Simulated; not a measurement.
# Lu2O2Cl2, LDA: a self-consistent calculation at fixed positions

Program: an electronic-structure code (development build), plane waves with its own PAW datasets. The cell is a known structure type with other elements put in, then strained and with its atoms displaced. It was generated, and needn't be a real material.

## Input

Lengths are in Å, energies in eV and positions fractional. Keys for the starting density, mixing and convergence are left out.

```yaml
crystal:
  lattice:
    - [3.863331, 0.081123, -0.013588]
    - [0.081123, 4.119172, 0.025145]
    - [-0.022935, 0.042442, 6.705128]
  atoms:
    - { symbol: Lu, position: [0.999193, 0.439921, 0.179168] }
    - { symbol: Lu, position: [0.465001, 0.982211, 0.808632] }
    - { symbol: O, position: [0.045313, 0.043823, 0.999609] }
    - { symbol: O, position: [0.488573, 0.552216, 0.984274] }
    - { symbol: Cl, position: [0.956679, 0.565104, 0.651289] }
    - { symbol: Cl, position: [0.482687, 0.032963, 0.352789] }
kpoints:
  mp_grid: { grid: [5, 5, 3], shift: [0.0, 0.0, 0.5] }
magnetization:
  spin_polarized: false
scf:
  occupations: { method: fermi_dirac, width: 0.1345 }
  lower_state_search: "off"
hamiltonian:
  pseudopotentials: { kind: paw }
  xc: lda
basis:
  ecutwfc: 420
```

## Result

- Free energy: -32196.0786 eV per cell, -5366.0131 eV per atom (its zero depends on the PAW datasets)
- Energy extrapolated to zero smearing: -32196.0786 eV per cell
- Valence electrons: 76
- k-points at the start of the run: 38
- Spin: not polarised

Electrons near each atom are the smooth valence density's integral over a sphere (radii in Å: Lu 1.40, O 0.95, Cl 1.28). The spheres may overlap, only waves up to 11 Å⁻¹ are summed, and the values aren't ionic charges.

| Atom | Electrons |
|---|---|
| Lu 1 | 22.92 |
| Lu 2 | 22.98 |
| O 3 | 5.71 |
| O 4 | 5.64 |
| Cl 5 | 6.22 |
| Cl 6 | 6.22 |

Long-wave Fourier components of the smooth valence density, as its integral over the cell times exp(-iG·r), in electrons:

| h k l | d, Å | Re | Im |
|---|---|---|---|
| 0 0 1 | 6.705 | 22.3 | 1.39 |
| 0 1 0 | 4.116 | 1.64 | -3.90 |
| 1 0 0 | 3.861 | 0.11 | -5.21 |
| 0 1 1 | 3.528 | -11.4 | 23.5 |
| 0 1 -1 | 3.488 | 9.45 | -28.3 |
| 1 0 -1 | 3.356 | -1.13 | 23.6 |
| 0 0 2 | 3.352 | -17.6 | -0.88 |
| 1 0 1 | 3.335 | 3.99 | -30.5 |
| 1 1 0 | 2.875 | -29.9 | -14.4 |
| 1 -1 0 | 2.760 | -28.5 | 2.90 |
| 1 1 1 | 2.646 | -1.40 | -8.49 |
| 1 1 -1 | 2.639 | -0.36 | -7.77 |
| 0 1 2 | 2.616 | -6.46 | 28.6 |
| 0 1 -2 | 2.583 | 2.12 | -23.7 |

This state isn't known to be the ground state.
